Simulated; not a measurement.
# Mg2Na2As2, PBE: a self-consistent calculation at fixed positions

Program: an electronic-structure code (development build), plane waves with its own PAW datasets. The cell is strained, with displaced atoms. It was generated, and needn't be a real material.

## Input

Lengths are in Å, energies in eV and positions fractional. Keys for the starting density, mixing and convergence are left out.

```yaml
crystal:
  lattice:
    - [4.439871, -0.028078, 0.044199]
    - [-0.028078, 4.470273, -0.010542]
    - [0.071346, -0.017017, 7.319292]
  atoms:
    - { symbol: Mg, position: [0.006155, 0.013788, 0.00189] }
    - { symbol: Mg, position: [0.502204, 0.508213, 0.993822] }
    - { symbol: Na, position: [0.520357, 0.025905, 0.673867] }
    - { symbol: Na, position: [0.049542, 0.488399, 0.324976] }
    - { symbol: As, position: [0.51589, 0.952047, 0.217692] }
    - { symbol: As, position: [0.026103, 0.527604, 0.768136] }
kpoints:
  mp_grid: { grid: [4, 4, 3], shift: [0.0, 0.0, 0.5] }
magnetization:
  spin_polarized: false
scf:
  occupations: { method: fermi_dirac }
  lower_state_search: "off"
hamiltonian:
  pseudopotentials: { kind: paw }
  xc: pbe
basis:
  ecutwfc: 420
```

## Result

- Free energy: -16536.1132 eV per cell, -2756.0189 eV per atom (its zero depends on the PAW datasets)
- Energy extrapolated to zero smearing: -16536.1130 eV per cell
- Valence electrons: 68
- k-points at the start of the run: 26
- Spin: not polarised

Electrons near each atom are the smooth valence density's integral over a sphere (radii in Å: Mg 1.40, Na 1.40, As 1.40). The spheres may overlap, only waves up to 11 Å⁻¹ are summed, and the values aren't ionic charges.

| Atom | Electrons |
|---|---|
| Mg 1 | 8.97 |
| Mg 2 | 9.00 |
| Na 3 | 8.23 |
| Na 4 | 8.23 |
| As 5 | 14.08 |
| As 6 | 14.04 |

Long-wave Fourier components of the smooth valence density, as the integral over the cell of the density times exp(-iG·r), in electrons:

| h k l | d, Å | Re | Im |
|---|---|---|---|
| 0 0 1 | 7.318 | 15.2 | 0.43 |
| 0 1 0 | 4.470 | -0.47 | 3.80 |
| 1 0 0 | 4.439 | -0.42 | -2.36 |
| 1 0 1 | 3.829 | -0.63 | 10.3 |
| 0 1 -1 | 3.822 | -1.04 | 11.4 |
| 0 1 1 | 3.807 | 2.86 | -8.47 |
| 1 0 -1 | 3.763 | -1.07 | -9.38 |
| 0 0 2 | 3.659 | -14.6 | -1.57 |
| 1 -1 0 | 3.170 | -18.7 | 6.93 |
| 1 1 0 | 3.130 | -18.6 | 3.51 |
| 1 -1 1 | 2.927 | 23.0 | -0.74 |
| 1 -1 -1 | 2.890 | 10.5 | 1.48 |
| 1 1 1 | 2.889 | 11.2 | -2.40 |
| 1 1 -1 | 2.867 | 21.9 | -3.40 |

This state isn't known to be the ground state.
